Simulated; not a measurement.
# Ga5Cu, a composed functional: a self-consistent calculation at fixed positions

Program: an electronic-structure code (development build), plane waves with its own PAW datasets. The system is an isolated atom, molecule or cluster in a periodic box.

## Input

Lengths are in Å, energies in eV and positions fractional. Keys for the starting density, mixing and convergence are left out.

```yaml
crystal:
  lattice:
    - [12.906998, 0.0, 0.0]
    - [0.0, 12.878472, 0.0]
    - [0.0, 0.0, 12.405246]
  atoms:
    - { symbol: Ga, position: [0.358712925, 0.57803632, 0.583818362] }
    - { symbol: Ga, position: [0.354777683, 0.515719279, 0.369127299] }
    - { symbol: Cu, position: [0.512909295, 0.539321571, 0.474990765], spin: 1 }
    - { symbol: Ga, position: [0.645222317, 0.644436469, 0.440989824] }
    - { symbol: Ga, position: [0.491142342, 0.355563531, 0.4175262] }
    - { symbol: Ga, position: [0.495489393, 0.415486525, 0.630872701] }
kpoints:
  mp_grid: { grid: [1, 1, 1], shift: [0.0, 0.0, 0.0] }
magnetization:
  spin_polarized: true
scf:
  occupations: { method: fermi_dirac }
hamiltonian:
  pseudopotentials: { kind: paw }
  xc: { exchange: pbe, correlation: lda }
total_charge: -1
basis:
  ecutwfc: 420
```

## Result

- Free energy: -25744.2574 eV per cell, -4290.7096 eV per atom (its zero depends on the PAW datasets)
- Energy extrapolated to zero smearing: -25744.0981 eV per cell
- Valence electrons: 85
- k-points at the start of the run: 1
- Spin: collinear
- Total spin moment of the cell: about 0.4 μB

Electrons near each atom are the smooth valence density's integral over a sphere (radii in Å: Ga 1.40, Cu 1.40). The spheres may overlap, only waves up to 11 Å⁻¹ are summed, and the values aren't ionic charges. The spin moments are the program's own, from other spheres that don't overlap.

| Atom | Electrons | Spin moment, μB |
|---|---|---|
| Ga 1 | 11.76 | 0.01 |
| Ga 2 | 11.77 | 0.01 |
| Cu 3 | 18.75 | 0.00 |
| Ga 4 | 11.78 | 0.02 |
| Ga 5 | 11.77 | 0.01 |
| Ga 6 | 11.75 | 0.01 |

Long-wave Fourier components of the smooth valence density, as its integral over the cell times exp(-iG·r), in electrons:

| h k l | d, Å | Re | Im |
|---|---|---|---|
| 1 0 0 | 12.907 | -67.9 | -9.51 |
| 0 1 0 | 12.879 | -68.9 | 5.38 |
| 0 0 1 | 12.405 | -69.8 | -7.46 |
| 1 1 0 | 9.117 | 52.0 | 12.9 |
| 1 -1 0 | 9.117 | 58.5 | 10.3 |
| 1 0 1 | 8.944 | 57.5 | 9.44 |
| 1 0 -1 | 8.944 | 54.9 | 0.93 |
| 0 1 1 | 8.934 | 58.3 | -1.66 |
| 0 1 -1 | 8.934 | 54.4 | -11.7 |
| 1 1 1 | 7.346 | -43.1 | -4.31 |
| 1 1 -1 | 7.346 | -41.5 | -8.52 |
| 1 -1 1 | 7.346 | -47.4 | -15.1 |
| 1 -1 -1 | 7.346 | -50.9 | -1.29 |
| 2 0 0 | 6.454 | 32.7 | 10.7 |

This state isn't known to be the ground state.
